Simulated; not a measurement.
# Ni2Pr2, PBE0: a self-consistent calculation at fixed positions

Program: an electronic-structure code (development build), plane waves with its own PAW datasets. The cell matches entry 1534001 of the Crystallography Open Database, at 1.017 times its volume per atom.

## Input

Lengths are in Å, energies in eV and positions fractional. Keys for the starting density, mixing and convergence are left out.

```yaml
crystal:
  lattice:
    - [1.92586898, 5.30045075, 0.0]
    - [1.92586898, -5.30045075, 0.0]
    - [0.0, 0.0, -4.39299428]
  atoms:
    - { symbol: Ni, position: [0.0724, 0.9276, 0.25], spin: 2.0 }
    - { symbol: Ni, position: [0.9276, 0.0724, 0.75], spin: 2.0 }
    - { symbol: Pr, position: [0.36178, 0.63822, 0.25], spin: 2.0 }
    - { symbol: Pr, position: [0.63822, 0.36178, 0.75], spin: 2.0 }
kpoints:
  mp_grid: { grid: [3, 3, 3], shift: [0, 0, 0] }
magnetization:
  spin_polarized: true
scf:
  occupations: { method: fermi_dirac }
hamiltonian:
  pseudopotentials: { kind: paw }
  xc: pbe0
basis:
  ecutwfc: 420
```

## Result

The hybrid ran on the mesh above. Its free energy and density were then corrected to a 5×5×4 mesh, by adding the change that a PBE run showed between the two meshes.

- Free energy: -25549.5326 eV per cell, -6387.3831 eV per atom (its zero depends on the PAW datasets)
- Valence electrons: 62
- Spin: collinear
- Total spin moment of the cell: about 4.8 μB

Electrons near each atom are the smooth valence density's integral over a sphere (radii in Å: Ni 1.38, Pr 1.40). The spheres may overlap, only waves up to 11 Å⁻¹ are summed, and the values aren't ionic charges. The spin moments are the program's own, from other spheres that don't overlap.

| Atom | Electrons | Spin moment, μB |
|---|---|---|
| Ni 1 | 17.65 | -0.17 |
| Ni 2 | 17.65 | -0.17 |
| Pr 3 | 10.39 | 2.14 |
| Pr 4 | 10.39 | 2.14 |

Long-wave Fourier components of the smooth valence density, as its integral over the cell times exp(-iG·r), in electrons:

| h k l | d, Å | Re | Im |
|---|---|---|---|
| 1 -1 0 | 5.301 | 17.0 | 0.00 |
| 0 1 0 | 3.620 | 17.6 | 0.00 |
| 1 0 0 | 3.620 | 17.6 | 0.00 |
| 1 -1 1 | 3.382 | -10.1 | 0.00 |
| 1 -1 -1 | 3.382 | 10.1 | 0.00 |
| 0 1 1 | 2.794 | 19.2 | 0.00 |
| 0 1 -1 | 2.794 | -19.2 | 0.00 |
| 1 0 1 | 2.794 | -19.2 | 0.00 |
| 1 0 -1 | 2.794 | 19.2 | 0.00 |
| 2 -2 0 | 2.650 | -15.1 | 0.00 |
| 1 -2 0 | 2.604 | 12.8 | 0.00 |
| 2 -1 0 | 2.604 | 12.8 | 0.00 |
| 2 -2 1 | 2.269 | -24.6 | 0.00 |
| 2 -2 -1 | 2.269 | 24.6 | 0.00 |

This state isn't known to be the ground state. A hybrid can settle in a wrong state on a partly filled d or f shell, so these values are doubtful.
